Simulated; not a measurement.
# Tm2Si2Al, PBE: a self-consistent calculation at fixed positions

Program: an electronic-structure code (development build), plane waves with its own PAW datasets. The cell matches entry 1526752 of the Crystallography Open Database, at 0.974 times its volume per atom.

## Input

Lengths are in Å, energies in eV and positions fractional. Keys for the starting density, mixing and convergence are left out.

```yaml
crystal:
  lattice:
    - [0.0, 0.0, 3.948805]
    - [4.189659, -2.84316, 1.974403]
    - [4.189659, 2.84316, -1.974403]
  atoms:
    - { symbol: Tm, position: [0.5, 0.71287, 0.71287] }
    - { symbol: Tm, position: [0.5, 0.28713, 0.28713] }
    - { symbol: Si, position: [0.7899, 0.7101, 0.2899] }
    - { symbol: Si, position: [0.2101, 0.2899, 0.7101] }
    - { symbol: Al, position: [0.0, 0.0, 0.0] }
kpoints:
  mp_grid: { grid: [6, 4, 4], shift: [0.5, 0.0, 0.0] }
magnetization:
  spin_polarized: false
scf:
  occupations: { method: fermi_dirac }
  lower_state_search: "off"
hamiltonian:
  pseudopotentials: { kind: paw }
  xc: pbe
basis:
  ecutwfc: 420
```

## Result

- Free energy: -27634.5128 eV per cell, -5526.9026 eV per atom (its zero depends on the PAW datasets)
- Energy extrapolated to zero smearing: -27634.1423 eV per cell
- Valence electrons: 57
- k-points at the start of the run: 30
- Spin: not polarised

Electrons near each atom are the smooth valence density's integral over a sphere (radii in Å: Tm 1.40, Si 1.40, Al 1.40). The spheres may overlap, only waves up to 11 Å⁻¹ are summed, and the values aren't ionic charges.

| Atom | Electrons |
|---|---|
| Tm 1 | 20.99 |
| Tm 2 | 20.99 |
| Si 3 | 3.56 |
| Si 4 | 3.56 |
| Al 5 | 2.25 |

Long-wave Fourier components of the smooth valence density, as its integral over the cell times exp(-iG·r), in electrons:

| h k l | d, Å | Re | Im |
|---|---|---|---|
| 0 0 1 | 4.705 | -8.53 | 0.00 |
| 0 1 0 | 4.705 | -8.53 | 0.00 |
| 0 1 1 | 4.190 | -27.4 | 0.00 |
| 1 0 -1 | 3.572 | 5.56 | 0.00 |
| 1 1 0 | 3.572 | 5.56 | 0.00 |
| 1 0 0 | 3.243 | -31.5 | 0.00 |
| 1 1 -1 | 3.243 | -31.5 | 0.00 |
| 0 1 -1 | 2.843 | 29.2 | 0.00 |
| 1 0 -2 | 2.565 | 25.9 | 0.00 |
| 1 1 1 | 2.565 | 25.9 | 0.00 |
| 1 2 0 | 2.565 | 25.9 | 0.00 |
| 1 -1 -1 | 2.565 | 25.9 | 0.00 |
| 0 1 2 | 2.507 | 17.9 | 0.00 |
| 0 2 1 | 2.507 | 17.9 | 0.00 |

This state isn't known to be the ground state.
